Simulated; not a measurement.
# Rb2KF6Si, a composed functional: a self-consistent calculation at fixed positions

Program: an electronic-structure code (development build), plane waves with its own PAW datasets. The cell is a known structure type with other elements put in, at an estimated volume. It was generated, and needn't be a real material.

## Input

Lengths are in Å, energies in eV and positions fractional. Keys for the starting density, mixing and convergence are left out.

```yaml
crystal:
  lattice:
    - [0.0, 4.488404, 4.488404]
    - [4.488404, 0.0, 4.488404]
    - [4.488404, 4.488404, 0.0]
  atoms:
    - { symbol: Rb, position: [0.25, 0.25, 0.25] }
    - { symbol: Rb, position: [0.75, 0.75, 0.75] }
    - { symbol: K, position: [0.5, 0.5, 0.5] }
    - { symbol: F, position: [0.78, 0.22, 0.22] }
    - { symbol: F, position: [0.22, 0.78, 0.22] }
    - { symbol: F, position: [0.22, 0.78, 0.78] }
    - { symbol: F, position: [0.78, 0.22, 0.78] }
    - { symbol: F, position: [0.22, 0.22, 0.78] }
    - { symbol: F, position: [0.78, 0.78, 0.22] }
    - { symbol: Si, position: [0.0, 0.0, 0.0] }
kpoints:
  mp_grid: { grid: [4, 4, 4], shift: [0.0, 0.0, 0.0] }
magnetization:
  spin_polarized: false
scf:
  occupations: { method: fermi_dirac }
  lower_state_search: "off"
hamiltonian:
  pseudopotentials: { kind: paw }
  xc: { exchange: r2scan, correlation: pbesol }
basis:
  ecutwfc: 500
```

## Result

- Free energy: -13634.2877 eV per cell, -1363.4288 eV per atom (its zero depends on the PAW datasets)
- Energy extrapolated to zero smearing: -13634.2324 eV per cell
- Valence electrons: 73
- k-points at the start of the run: 8
- Spin: not polarised

Electrons near each atom are the smooth valence density's integral over a sphere (radii in Å: Rb 1.40, K 1.40, F 0.96, Si 1.40). The spheres may overlap, only waves up to 11 Å⁻¹ are summed, and the values aren't ionic charges.

| Atom | Electrons |
|---|---|
| Rb 1 | 7.45 |
| Rb 2 | 7.45 |
| K 3 | 7.93 |
| F 4 | 6.74 |
| F 5 | 6.74 |
| F 6 | 6.74 |
| F 7 | 6.74 |
| F 8 | 6.74 |
| F 9 | 6.74 |
| Si 10 | 3.69 |

Long-wave Fourier components of the smooth valence density, as its integral over the cell times exp(-iG·r), in electrons:

| h k l | d, Å | Re | Im |
|---|---|---|---|
| 0 0 1 | 5.183 | 2.58 | 0.00 |
| 0 1 0 | 5.183 | 2.58 | 0.00 |
| 1 0 0 | 5.183 | 2.58 | 0.00 |
| 1 1 1 | 5.183 | 2.58 | 0.00 |
| 0 1 1 | 4.488 | 10.2 | 0.00 |
| 1 0 1 | 4.488 | 10.2 | 0.00 |
| 1 1 0 | 4.488 | 10.2 | 0.00 |
| 0 1 -1 | 3.174 | 5.43 | 0.00 |
| 1 0 -1 | 3.174 | 5.43 | 0.00 |
| 1 1 2 | 3.174 | 5.43 | 0.00 |
| 1 2 1 | 3.174 | 5.43 | 0.00 |
| 1 -1 0 | 3.174 | 5.43 | 0.00 |
| 2 1 1 | 3.174 | 5.43 | 0.00 |
| 0 1 2 | 2.707 | -5.70 | 0.00 |

This state isn't known to be the ground state.
